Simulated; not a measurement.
# Mg2Sb2Ce, r2SCAN: a self-consistent calculation at fixed positions

Program: an electronic-structure code (development build), plane waves with its own PAW datasets. The cell is a known structure type with other elements put in, then strained and with its atoms displaced. It was generated, and needn't be a real material.

## Input

Lengths are in Å, energies in eV and positions fractional. Keys for the starting density, mixing and convergence are left out.

```yaml
crystal:
  lattice:
    - [4.62055, 0.034945, -0.015879]
    - [0.034945, 4.6017, 0.017682]
    - [-0.021539, 0.023985, 6.279539]
  atoms:
    - { symbol: Mg, position: [0.964973, 0.585255, 0.47332] }
    - { symbol: Mg, position: [0.432994, 0.031278, 0.506554] }
    - { symbol: Sb, position: [0.479001, 0.424889, 0.26569] }
    - { symbol: Sb, position: [0.456143, 0.484939, 0.742284] }
    - { symbol: Ce, position: [0.033104, 0.962095, 0.003967] }
kpoints:
  mp_grid: { grid: [4, 4, 3], shift: [0.5, 0.5, 0.0] }
magnetization:
  spin_polarized: false
scf:
  occupations: { method: fermi_dirac }
  lower_state_search: standard
hamiltonian:
  pseudopotentials: { kind: paw }
  xc: r2scan
basis:
  ecutwfc: 500
```

## Result

- Free energy: -23441.3492 eV per cell, -4688.2698 eV per atom (its zero depends on the PAW datasets)
- Energy extrapolated to zero smearing: -23441.2027 eV per cell
- Valence electrons: 62
- k-points at the start of the run: 24
- Spin: not polarised

Electrons near each atom are the smooth valence density's integral over a sphere (radii in Å: Mg 1.40, Sb 1.40, Ce 1.40). The spheres may overlap, only waves up to 11 Å⁻¹ are summed, and the values aren't ionic charges.

| Atom | Electrons |
|---|---|
| Mg 1 | 9.01 |
| Mg 2 | 9.23 |
| Sb 3 | 13.36 |
| Sb 4 | 13.28 |
| Ce 5 | 9.23 |

Long-wave Fourier components of the smooth valence density, as its integral over the cell times exp(-iG·r), in electrons:

| h k l | d, Å | Re | Im |
|---|---|---|---|
| 0 0 1 | 6.279 | -10.5 | -1.33 |
| 1 0 0 | 4.620 | -14.9 | -7.98 |
| 0 1 0 | 4.601 | -13.6 | -2.01 |
| 1 0 -1 | 3.734 | 5.23 | 1.91 |
| 0 1 1 | 3.725 | 3.31 | -0.28 |
| 1 0 1 | 3.709 | 8.88 | -0.97 |
| 0 1 -1 | 3.698 | 9.19 | -0.54 |
| 1 1 0 | 3.285 | 7.95 | 9.75 |
| 1 -1 0 | 3.236 | 11.6 | -13.0 |
| 0 0 2 | 3.140 | 0.40 | 2.50 |
| 1 1 1 | 2.912 | 18.6 | 0.51 |
| 1 1 -1 | 2.910 | 14.2 | -2.86 |
| 1 -1 -1 | 2.888 | 18.2 | 6.30 |
| 1 -1 1 | 2.864 | 7.99 | 8.04 |

This state isn't known to be the ground state.
